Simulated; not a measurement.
# Al2CdTe4, r2SCAN: a self-consistent calculation at fixed positions

Program: an electronic-structure code (development build), plane waves with its own PAW datasets. The cell is a known structure type with other elements put in, at an estimated volume. It was generated, and needn't be a real material.

## Input

Lengths are in Å, energies in eV and positions fractional. Keys for the starting density, mixing and convergence are left out.

```yaml
crystal:
  lattice:
    - [0.0, 6.047983, 0.0]
    - [6.047983, 0.0, 0.0]
    - [3.023992, 3.023992, -6.159415]
  atoms:
    - { symbol: Al, position: [0.5, 0.5, 0.0] }
    - { symbol: Cd, position: [0.0, 0.0, 0.0] }
    - { symbol: Al, position: [0.75, 0.25, 0.5] }
    - { symbol: Te, position: [0.375, 0.375, 0.75] }
    - { symbol: Te, position: [0.625, 0.125, 0.25] }
    - { symbol: Te, position: [0.875, 0.875, 0.75] }
    - { symbol: Te, position: [0.125, 0.625, 0.25] }
kpoints:
  mp_grid: { grid: [4, 4, 3], shift: [0.0, 0.0, 0.0] }
magnetization:
  spin_polarized: false
scf:
  occupations: { method: fermi_dirac }
  lower_state_search: "off"
hamiltonian:
  pseudopotentials: { kind: paw }
  xc: r2scan
basis:
  ecutwfc: 500
```

## Result

- Free energy: -37331.7234 eV per cell, -5333.1033 eV per atom (its zero depends on the PAW datasets)
- Energy extrapolated to zero smearing: -37331.7234 eV per cell
- Valence electrons: 90
- k-points at the start of the run: 26
- Spin: not polarised

Electrons near each atom are the smooth valence density's integral over a sphere (radii in Å: Al 1.40, Cd 1.40, Te 1.40). The spheres may overlap, only waves up to 11 Å⁻¹ are summed, and the values aren't ionic charges.

| Atom | Electrons |
|---|---|
| Al 1 | 2.02 |
| Cd 2 | 18.97 |
| Al 3 | 2.03 |
| Te 4 | 14.26 |
| Te 5 | 14.26 |
| Te 6 | 14.26 |
| Te 7 | 14.26 |

Long-wave Fourier components of the smooth valence density, as its integral over the cell times exp(-iG·r), in electrons:

| h k l | d, Å | Re | Im |
|---|---|---|---|
| 0 0 1 | 6.159 | 17.9 | 0.00 |
| 0 1 0 | 5.429 | 15.7 | -1.63 |
| 0 1 1 | 5.429 | 15.7 | 1.63 |
| 1 0 0 | 5.429 | 15.7 | 1.63 |
| 1 0 1 | 5.429 | 15.7 | -1.63 |
| 1 -1 0 | 4.277 | 15.9 | 0.00 |
| 1 1 1 | 4.277 | 15.9 | 0.00 |
| 1 1 0 | 3.513 | 16.3 | 42.7 |
| 1 1 2 | 3.513 | 16.3 | -42.7 |
| 1 -1 1 | 3.513 | 16.3 | 42.7 |
| 1 -1 -1 | 3.513 | 16.3 | -42.7 |
| 0 1 2 | 3.397 | 13.8 | -0.54 |
| 1 0 2 | 3.397 | 13.8 | 0.54 |
| 0 1 -1 | 3.397 | 13.8 | 0.54 |

This state isn't known to be the ground state.
